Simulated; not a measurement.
# CdNa4As2, a composed functional: a self-consistent calculation at fixed positions

Program: an electronic-structure code (development build), plane waves with its own PAW datasets. The cell is a known structure type with other elements put in, then strained and with its atoms displaced. It was generated, and needn't be a real material.

## Input

Lengths are in Å, energies in eV and positions fractional. Keys for the starting density, mixing and convergence are left out.

```yaml
crystal:
  lattice:
    - [2.801173, 4.834591, -0.042453]
    - [-2.809945, 4.839656, 0.009147]
    - [-2.888718, 1.584458, 8.857742]
  atoms:
    - { symbol: Cd, position: [0.990464, 0.013028, 0.989256] }
    - { symbol: Na, position: [0.402935, 0.220737, 0.173305] }
    - { symbol: Na, position: [0.585237, 0.795266, 0.811034] }
    - { symbol: As, position: [0.100297, 0.80136, 0.277171] }
    - { symbol: As, position: [0.905542, 0.18485, 0.751349] }
    - { symbol: Na, position: [0.220726, 0.568991, 0.639568] }
    - { symbol: Na, position: [0.792842, 0.390629, 0.372937] }
kpoints:
  mp_grid: { grid: [4, 4, 2], shift: [0.0, 0.0, 0.0] }
magnetization:
  spin_polarized: false
scf:
  occupations: { method: fermi_dirac }
  lower_state_search: "off"
hamiltonian:
  pseudopotentials: { kind: paw }
  xc: { exchange: r2scan, correlation: pbesol }
basis:
  ecutwfc: 500
```

## Result

- Free energy: -23981.2119 eV per cell, -3425.8874 eV per atom (its zero depends on the PAW datasets)
- Energy extrapolated to zero smearing: -23981.2104 eV per cell
- Valence electrons: 86
- k-points at the start of the run: 20
- Spin: not polarised

Electrons near each atom are the smooth valence density's integral over a sphere (radii in Å: Cd 1.40, Na 1.40, As 1.40). The spheres may overlap, only waves up to 11 Å⁻¹ are summed, and the values aren't ionic charges.

| Atom | Electrons |
|---|---|
| Cd 1 | 19.12 |
| Na 2 | 8.14 |
| Na 3 | 8.15 |
| As 4 | 13.97 |
| As 5 | 14.40 |
| Na 6 | 8.13 |
| Na 7 | 8.13 |

Long-wave Fourier components of the smooth valence density, as its integral over the cell times exp(-iG·r), in electrons:

| h k l | d, Å | Re | Im |
|---|---|---|---|
| 0 0 1 | 8.836 | 12.3 | 2.19 |
| 0 1 1 | 4.788 | 30.6 | -1.07 |
| 1 1 0 | 4.764 | 32.0 | 0.71 |
| 1 0 0 | 4.754 | 28.3 | 0.02 |
| 1 0 -1 | 4.583 | 18.2 | 0.79 |
| 0 1 0 | 4.542 | 16.2 | -2.76 |
| 1 1 1 | 4.534 | 19.8 | -0.47 |
| 0 0 2 | 4.418 | -19.6 | 5.80 |
| 0 1 2 | 3.941 | -0.24 | 2.30 |
| 1 1 -1 | 3.920 | -5.70 | -1.40 |
| 1 0 1 | 3.878 | -3.47 | 1.88 |
| 1 0 -2 | 3.613 | 21.8 | -4.75 |
| 1 1 2 | 3.561 | 21.4 | 6.09 |
| 0 1 -1 | 3.559 | 20.5 | -4.19 |

This state isn't known to be the ground state.
